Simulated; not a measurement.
# BaHo2NiO5, r2SCAN: a self-consistent calculation at fixed positions

Program: an electronic-structure code (development build), plane waves with its own PAW datasets. The cell is a known structure type with other elements put in, then strained and with its atoms displaced. It was generated, and needn't be a real material.

## Input

Lengths are in Å, energies in eV and positions fractional. Keys for the starting density, mixing and convergence are left out.

```yaml
crystal:
  lattice:
    - [0.001438, 5.571595, -0.012389]
    - [3.627792, 0.000934, 0.000443]
    - [1.813944, 2.798467, -5.519039]
  atoms:
    - { symbol: Ba, position: [0.988927, 0.912262, 0.982839] }
    - { symbol: Ho, position: [0.708568, 0.195602, 0.592872] }
    - { symbol: Ho, position: [0.361966, 0.829227, 0.366837] }
    - { symbol: Ni, position: [0.492372, 0.560835, 0.011353] }
    - { symbol: O, position: [0.126703, 0.345214, 0.268599] }
    - { symbol: O, position: [0.602083, 0.37151, 0.319298] }
    - { symbol: O, position: [0.895899, 0.601652, 0.699778] }
    - { symbol: O, position: [0.414945, 0.602145, 0.727685] }
    - { symbol: O, position: [0.469707, 0.057, 0.983148] }
kpoints:
  mp_grid: { grid: [4, 5, 3], shift: [0.0, 0.5, 0.0] }
magnetization:
  spin_polarized: false
scf:
  occupations: { method: fermi_dirac, width: 0.046 }
  lower_state_search: standard
hamiltonian:
  pseudopotentials: { kind: paw }
  xc: r2scan
basis:
  ecutwfc: 500
```

## Result

- Free energy: -37317.5909 eV per cell, -4146.3990 eV per atom (its zero depends on the PAW datasets)
- Energy extrapolated to zero smearing: -37317.4864 eV per cell
- Valence electrons: 100
- k-points at the start of the run: 31
- Spin: not polarised

Electrons near each atom are the smooth valence density's integral over a sphere (radii in Å: Ba 1.40, Ho 1.40, Ni 1.38, O 0.95). The spheres may overlap, only waves up to 11 Å⁻¹ are summed, and the values aren't ionic charges.

| Atom | Electrons |
|---|---|
| Ba 1 | 7.50 |
| Ho 2 | 19.34 |
| Ho 3 | 19.25 |
| Ni 4 | 18.70 |
| O 5 | 5.71 |
| O 6 | 5.85 |
| O 7 | 5.70 |
| O 8 | 5.73 |
| O 9 | 5.90 |

Long-wave Fourier components of the smooth valence density, as its integral over the cell times exp(-iG·r), in electrons:

| h k l | d, Å | Re | Im |
|---|---|---|---|
| 0 0 1 | 5.513 | -3.74 | -2.98 |
| 1 0 1 | 4.982 | -23.3 | -1.30 |
| 1 0 0 | 4.964 | -31.5 | 2.04 |
| 0 1 0 | 3.446 | -7.17 | 3.28 |
| 0 1 1 | 3.446 | -5.74 | 6.98 |
| 1 0 2 | 3.074 | 7.60 | -0.44 |
| 1 0 -1 | 3.062 | 11.2 | -11.9 |
| 1 1 1 | 3.041 | -16.1 | 2.20 |
| 1 -1 0 | 3.039 | -13.6 | 5.36 |
| 2 0 1 | 2.786 | 26.3 | -2.23 |
| 0 0 2 | 2.756 | 8.99 | 1.15 |
| 1 1 2 | 2.665 | 30.7 | -0.81 |
| 1 -1 1 | 2.665 | 31.1 | 1.82 |
| 1 1 0 | 2.660 | 24.8 | -7.12 |

This state isn't known to be the ground state.
